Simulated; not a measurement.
# K3GaF12VMg, PBE: a self-consistent calculation at fixed positions

Program: an electronic-structure code (development build), plane waves with its own PAW datasets. The cell is a stack of two films. It was generated, and needn't be a real material.

## Input

Lengths are in Å, energies in eV and positions fractional. Keys for the starting density, mixing and convergence are left out.

```yaml
crystal:
  lattice:
    - [6.186992, -0.196027, 0.210855]
    - [2.923731, 5.074429, 0.061309]
    - [0.380148, -0.091845, 10.386594]
  atoms:
    - { symbol: K, position: [0.927711, 0.600277, 0.069409] }
    - { symbol: K, position: [0.569348, 0.252729, 0.323432] }
    - { symbol: K, position: [0.909631, 0.581463, 0.433379] }
    - { symbol: Ga, position: [0.26177, 0.912307, 0.209126] }
    - { symbol: F, position: [0.107042, 0.789938, 0.31005] }
    - { symbol: F, position: [0.383705, 0.624587, 0.092069] }
    - { symbol: F, position: [0.415566, 0.051139, 0.079111] }
    - { symbol: F, position: [0.124335, 0.197989, 0.290829] }
    - { symbol: F, position: [0.963684, 0.034316, 0.082298] }
    - { symbol: F, position: [0.515737, 0.74723, 0.318189] }
    - { symbol: F, position: [0.932093, 0.680735, 0.612134] }
    - { symbol: F, position: [0.571206, 0.392767, 0.825529] }
    - { symbol: F, position: [0.094724, 0.362347, 0.832512] }
    - { symbol: F, position: [0.429477, 0.701598, 0.617942] }
    - { symbol: F, position: [0.451434, 0.194119, 0.613659] }
    - { symbol: F, position: [0.10285, 0.882977, 0.830733] }
    - { symbol: V, position: [0.255602, 0.531238, 0.718695] }
    - { symbol: Mg, position: [0.91942, 0.198505, 0.924435] }
kpoints:
  mp_grid: { grid: [4, 4, 2], shift: [0.5, 0.0, 0.0] }
magnetization:
  spin_polarized: false
scf:
  occupations: { method: fermi_dirac }
  lower_state_search: "off"
hamiltonian:
  pseudopotentials: { kind: paw }
  xc: pbe
basis:
  ecutwfc: 420
```

## Result

- Free energy: -22945.7414 eV per cell, -1274.7634 eV per atom (its zero depends on the PAW datasets)
- Energy extrapolated to zero smearing: -22945.6080 eV per cell
- Valence electrons: 147
- k-points at the start of the run: 16
- Spin: not polarised

Electrons near each atom are the smooth valence density's integral over a sphere (radii in Å: K 1.40, Ga 1.40, F 0.96, V 1.40, Mg 1.40). The spheres may overlap, only waves up to 11 Å⁻¹ are summed, and the values aren't ionic charges.

| Atom | Electrons |
|---|---|
| K 1 | 7.81 |
| K 2 | 7.79 |
| K 3 | 8.12 |
| Ga 4 | 14.03 |
| F 5 | 6.80 |
| F 6 | 6.70 |
| F 7 | 6.68 |
| F 8 | 6.82 |
| F 9 | 6.74 |
| F 10 | 6.74 |
| F 11 | 6.66 |
| F 12 | 6.63 |
| F 13 | 6.71 |
| F 14 | 6.57 |
| F 15 | 6.57 |
| F 16 | 6.69 |
| V 17 | 11.85 |
| Mg 18 | 9.59 |

Long-wave Fourier components of the smooth valence density, as its integral over the cell times exp(-iG·r), in electrons:

| h k l | d, Å | Re | Im |
|---|---|---|---|
| 0 0 1 | 10.367 | 10.4 | -8.16 |
| 1 0 0 | 5.449 | 9.61 | -29.0 |
| 0 0 2 | 5.183 | -22.7 | -4.68 |
| 0 1 0 | 5.164 | -5.43 | 9.84 |
| 1 1 0 | 5.152 | 13.3 | -3.24 |
| 1 0 1 | 4.966 | 10.1 | -0.05 |
| 1 1 1 | 4.711 | -6.41 | -11.6 |
| 1 0 -1 | 4.691 | 14.4 | -5.99 |
| 0 1 -1 | 4.648 | 2.17 | 13.3 |
| 0 1 1 | 4.597 | 23.4 | -36.1 |
| 1 1 -1 | 4.522 | 37.8 | -13.3 |
| 1 0 2 | 3.892 | -4.97 | 42.6 |
| 1 1 2 | 3.752 | -7.40 | 8.06 |
| 0 1 -2 | 3.684 | -18.8 | 1.43 |

This state isn't known to be the ground state.
